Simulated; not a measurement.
# O2NaNi, a composed functional: a self-consistent calculation at fixed positions

Program: an electronic-structure code (development build), plane waves with its own PAW datasets. The cell is a known structure type with other elements put in, at an estimated volume. It was generated, and needn't be a real material.

## Input

Lengths are in Å, energies in eV and positions fractional. Keys for the starting density, mixing and convergence are left out.

```yaml
crystal:
  lattice:
    - [2.742216, 0.0, 0.0]
    - [1.370749, 5.235079, 0.0]
    - [1.369631, -0.033499, 3.170164]
  atoms:
    - { symbol: O, position: [0.425, 0.23, 0.92] }
    - { symbol: O, position: [0.575, 0.77, 0.08] }
    - { symbol: Na, position: [0.0, 0.5, 0.5] }
    - { symbol: Ni, position: [0.0, 0.0, 0.0], spin: 2.0 }
kpoints:
  mp_grid: { grid: [7, 4, 6], shift: [0, 0, 0] }
magnetization:
  spin_polarized: true
scf:
  occupations: { method: fermi_dirac }
hamiltonian:
  pseudopotentials: { kind: paw }
  xc: { exchange: pbe, correlation: pbe, exx: { coeff: 0.142 } }
basis:
  ecutwfc: 420
```

## Result

- Free energy: -8459.5120 eV per cell, -2114.8780 eV per atom (its zero depends on the PAW datasets)
- Energy extrapolated to zero smearing: -8459.5120 eV per cell
- Valence electrons: 39
- k-points at the start of the run: 86
- Spin: collinear
- Total spin moment of the cell: about 1.0 μB

Electrons near each atom are the smooth valence density's integral over a sphere (radii in Å: O 0.95, Na 1.40, Ni 1.38). The spheres may overlap, only waves up to 11 Å⁻¹ are summed, and the values aren't ionic charges. The spin moments are the program's own, from other spheres that don't overlap.

| Atom | Electrons | Spin moment, μB |
|---|---|---|
| O 1 | 5.68 | 0.09 |
| O 2 | 5.68 | 0.09 |
| Na 3 | 8.48 | 0.00 |
| Ni 4 | 18.59 | 0.76 |

Long-wave Fourier components of the smooth valence density, as its integral over the cell times exp(-iG·r), in electrons:

| h k l | d, Å | Re | Im |
|---|---|---|---|
| 0 1 0 | 5.235 | 9.51 | 0.00 |
| 0 0 1 | 3.170 | 15.0 | 0.00 |
| 0 1 -1 | 2.724 | 16.0 | 0.00 |
| 0 1 1 | 2.699 | 23.9 | 0.00 |
| 0 2 0 | 2.617 | 10.9 | 0.00 |
| 1 1 0 | 2.450 | 1.66 | 0.00 |
| 1 0 1 | 2.449 | 1.67 | 0.00 |
| 1 0 0 | 2.445 | 11.3 | 0.00 |
| 1 1 1 | 2.444 | 11.3 | 0.00 |
| 1 2 0 | 2.046 | 20.7 | 0.00 |
| 1 -1 1 | 2.045 | 20.8 | 0.00 |
| 1 -1 0 | 2.038 | 7.35 | 0.00 |
| 1 2 1 | 2.037 | 7.28 | 0.00 |
| 0 2 -1 | 2.029 | -0.70 | 0.00 |

This state isn't known to be the ground state.
